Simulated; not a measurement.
# Au4Be2, HSE06: a self-consistent calculation at fixed positions

Program: an electronic-structure code (development build), plane waves with its own PAW datasets. The cell is a known structure type with other elements put in, at an estimated volume. It was generated, and needn't be a real material.

## Input

Lengths are in Å, energies in eV and positions fractional. Keys for the starting density, mixing and convergence are left out.

```yaml
crystal:
  lattice:
    - [0.0, 0.0, 4.695063]
    - [4.687283, 0.0, 0.0]
    - [2.343642, 4.401767, -2.347531]
  atoms:
    - { symbol: Au, position: [0.11811, 0.1032, 0.23622] }
    - { symbol: Au, position: [0.88189, 0.8968, 0.76378] }
    - { symbol: Au, position: [0.38189, 0.33942, 0.76378] }
    - { symbol: Au, position: [0.61811, 0.66058, 0.23622] }
    - { symbol: Be, position: [0.25, 0.0, 0.0] }
    - { symbol: Be, position: [0.75, 0.0, 0.0] }
kpoints:
  mp_grid: { grid: [3, 3, 2], shift: [0, 0, 0] }
magnetization:
  spin_polarized: false
scf:
  occupations: { method: fermi_dirac, width: 0.0422 }
hamiltonian:
  pseudopotentials: { kind: paw }
  xc: hse06
basis:
  ecutwfc: 420
```

## Result

The hybrid ran on the mesh above. Its free energy and density were then corrected to a 4×4×4 mesh, by adding the change that a PBE run showed between the two meshes.

- Free energy: -52786.7867 eV per cell, -8797.7978 eV per atom (its zero depends on the PAW datasets)
- Valence electrons: 80
- k-points at the start of the run: 10
- Spin: not polarised

Electrons near each atom are the smooth valence density's integral over a sphere (radii in Å: Au 1.40, Be 1.31). The spheres may overlap, only waves up to 11 Å⁻¹ are summed, and the values aren't ionic charges.

| Atom | Electrons |
|---|---|
| Au 1 | 18.15 |
| Au 2 | 18.15 |
| Au 3 | 18.15 |
| Au 4 | 18.15 |
| Be 5 | 5.94 |
| Be 6 | 5.94 |

Long-wave Fourier components of the smooth valence density, as its integral over the cell times exp(-iG·r), in electrons:

| h k l | d, Å | Re | Im |
|---|---|---|---|
| 0 0 1 | 4.402 | 7.78 | 0.00 |
| 0 1 0 | 4.137 | 10.1 | 0.00 |
| 0 1 1 | 4.137 | 10.1 | 0.00 |
| 1 1 1 | 2.649 | -40.6 | 0.00 |
| 1 1 -1 | 2.649 | 40.6 | 0.00 |
| 1 -1 0 | 2.649 | 40.6 | 0.00 |
| 1 -1 -2 | 2.649 | -40.6 | 0.00 |
| 0 1 2 | 2.487 | -3.66 | 0.00 |
| 0 1 -1 | 2.487 | -3.66 | 0.00 |
| 2 0 -1 | 2.348 | 35.4 | 0.00 |
| 0 2 1 | 2.344 | -32.8 | 0.00 |
| 0 0 2 | 2.201 | -31.9 | 0.00 |
| 2 0 0 | 2.071 | 2.36 | 0.00 |
| 2 0 -2 | 2.071 | 2.36 | 0.00 |

This state isn't known to be the ground state.
